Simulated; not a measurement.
# S4Cs2Hg3, PBE: a self-consistent calculation at fixed positions

Program: an electronic-structure code (development build), plane waves with its own PAW datasets. The cell is a known structure type with other elements put in, then strained and with its atoms displaced. It was generated, and needn't be a real material.

## Input

Lengths are in Å, energies in eV and positions fractional. Keys for the starting density, mixing and convergence are left out.

```yaml
crystal:
  lattice:
    - [3.223065, 0.075392, 5.380113]
    - [3.166479, -7.659285, -0.065381]
    - [3.385752, 0.048075, -5.474731]
  atoms:
    - { symbol: S, position: [0.56396, 0.21781, 0.219503] }
    - { symbol: S, position: [0.277504, 0.204763, 0.589953] }
    - { symbol: S, position: [0.441895, 0.814385, 0.749238] }
    - { symbol: S, position: [0.812875, 0.765693, 0.451731] }
    - { symbol: Cs, position: [0.136947, 0.64705, 0.163519] }
    - { symbol: Cs, position: [0.829592, 0.321185, 0.873353] }
    - { symbol: Hg, position: [0.509093, 0.029766, 0.502303] }
    - { symbol: Hg, position: [0.972251, 0.014989, 0.494931] }
    - { symbol: Hg, position: [0.50623, 0.988861, 0.011715] }
kpoints:
  mp_grid: { grid: [4, 3, 4], shift: [0.5, 0.0, 0.5] }
magnetization:
  spin_polarized: false
scf:
  occupations: { method: fermi_dirac }
  lower_state_search: "off"
hamiltonian:
  pseudopotentials: { kind: paw }
  xc: pbe
basis:
  ecutwfc: 420
```

## Result

- Free energy: -56390.2849 eV per cell, -6265.5872 eV per atom (its zero depends on the PAW datasets)
- Energy extrapolated to zero smearing: -56390.2761 eV per cell
- Valence electrons: 102
- k-points at the start of the run: 24
- Spin: not polarised

Electrons near each atom are the smooth valence density's integral over a sphere (radii in Å: S 1.32, Cs 1.40, Hg 1.40). The spheres may overlap, only waves up to 11 Å⁻¹ are summed, and the values aren't ionic charges.

| Atom | Electrons |
|---|---|
| S 1 | 5.51 |
| S 2 | 5.59 |
| S 3 | 5.47 |
| S 4 | 5.30 |
| Cs 5 | 6.68 |
| Cs 6 | 6.69 |
| Hg 7 | 19.01 |
| Hg 8 | 18.75 |
| Hg 9 | 18.76 |

Long-wave Fourier components of the smooth valence density, as its integral over the cell times exp(-iG·r), in electrons:

| h k l | d, Å | Re | Im |
|---|---|---|---|
| 0 1 0 | 7.717 | 52.2 | -4.67 |
| 1 0 -1 | 5.426 | -14.4 | 0.27 |
| 0 0 1 | 5.411 | -17.5 | -1.15 |
| 0 1 1 | 5.311 | -18.7 | 4.24 |
| 1 0 0 | 5.296 | -18.1 | 5.12 |
| 1 1 0 | 5.183 | -19.8 | 7.51 |
| 1 -1 -1 | 4.450 | -23.1 | 0.23 |
| 1 1 -1 | 4.427 | -22.6 | -6.16 |
| 0 1 -1 | 3.880 | -20.5 | 2.23 |
| 0 2 0 | 3.858 | 25.8 | -6.96 |
| 1 -1 0 | 3.844 | -21.7 | 0.53 |
| 0 2 1 | 3.771 | -19.2 | 8.86 |
| 1 2 0 | 3.717 | -17.7 | 0.64 |
| 1 1 1 | 3.302 | 5.15 | -5.84 |

This state isn't known to be the ground state.
